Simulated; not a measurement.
# CdIn2Se4, LDA: a self-consistent calculation at fixed positions

Program: an electronic-structure code (development build), plane waves with its own PAW datasets. The cell is a known structure type with other elements put in, then strained and with its atoms displaced. It was generated, and needn't be a real material.

## Input

Lengths are in Å, energies in eV and positions fractional. Keys for the starting density, mixing and convergence are left out.

```yaml
crystal:
  lattice:
    - [0.039688, 5.773801, -0.033988]
    - [5.73007, 0.039688, -0.025874]
    - [2.910734, 2.940708, -5.803929]
  atoms:
    - { symbol: Cd, position: [0.989592, 0.024761, 0.982414] }
    - { symbol: In, position: [0.503039, 0.477533, 0.01461] }
    - { symbol: In, position: [0.7533, 0.292611, 0.464212] }
    - { symbol: Se, position: [0.364328, 0.39247, 0.728416] }
    - { symbol: Se, position: [0.645522, 0.121343, 0.206782] }
    - { symbol: Se, position: [0.890563, 0.85714, 0.748087] }
    - { symbol: Se, position: [0.10396, 0.623397, 0.295978] }
kpoints:
  mp_grid: { grid: [4, 4, 3], shift: [0.5, 0.5, 0.0] }
magnetization:
  spin_polarized: false
scf:
  occupations: { method: fermi_dirac, width: 0.1172 }
  lower_state_search: "off"
hamiltonian:
  pseudopotentials: { kind: paw }
  xc: lda
basis:
  ecutwfc: 420
```

## Result

- Free energy: -40566.8107 eV per cell, -5795.2587 eV per atom (its zero depends on the PAW datasets)
- Energy extrapolated to zero smearing: -40566.8104 eV per cell
- Valence electrons: 110
- k-points at the start of the run: 24
- Spin: not polarised

Electrons near each atom are the smooth valence density's integral over a sphere (radii in Å: Cd 1.40, In 1.40, Se 1.40). The spheres may overlap, only waves up to 11 Å⁻¹ are summed, and the values aren't ionic charges.

| Atom | Electrons |
|---|---|
| Cd 1 | 19.16 |
| In 2 | 11.63 |
| In 3 | 11.65 |
| Se 4 | 15.11 |
| Se 5 | 15.45 |
| Se 6 | 15.06 |
| Se 7 | 15.11 |

Long-wave Fourier components of the smooth valence density, as its integral over the cell times exp(-iG·r), in electrons:

| h k l | d, Å | Re | Im |
|---|---|---|---|
| 0 0 1 | 5.774 | 15.4 | -0.39 |
| 1 0 1 | 5.188 | 8.37 | -0.08 |
| 0 1 1 | 5.151 | 11.8 | 2.56 |
| 1 0 0 | 5.140 | 11.0 | 12.6 |
| 0 1 0 | 5.114 | 1.85 | -11.7 |
| 1 1 1 | 4.095 | 15.5 | -0.08 |
| 1 -1 0 | 4.039 | 15.1 | -0.33 |
| 1 1 2 | 3.363 | 33.8 | -41.7 |
| 1 1 0 | 3.317 | 30.0 | 43.6 |
| 1 -1 1 | 3.313 | 27.9 | 51.6 |
| 1 -1 -1 | 3.307 | 28.2 | -42.9 |
| 1 0 2 | 3.220 | 5.51 | 22.2 |
| 0 1 2 | 3.208 | -1.37 | -14.9 |
| 1 0 -1 | 3.185 | -2.65 | -2.67 |

This state isn't known to be the ground state.
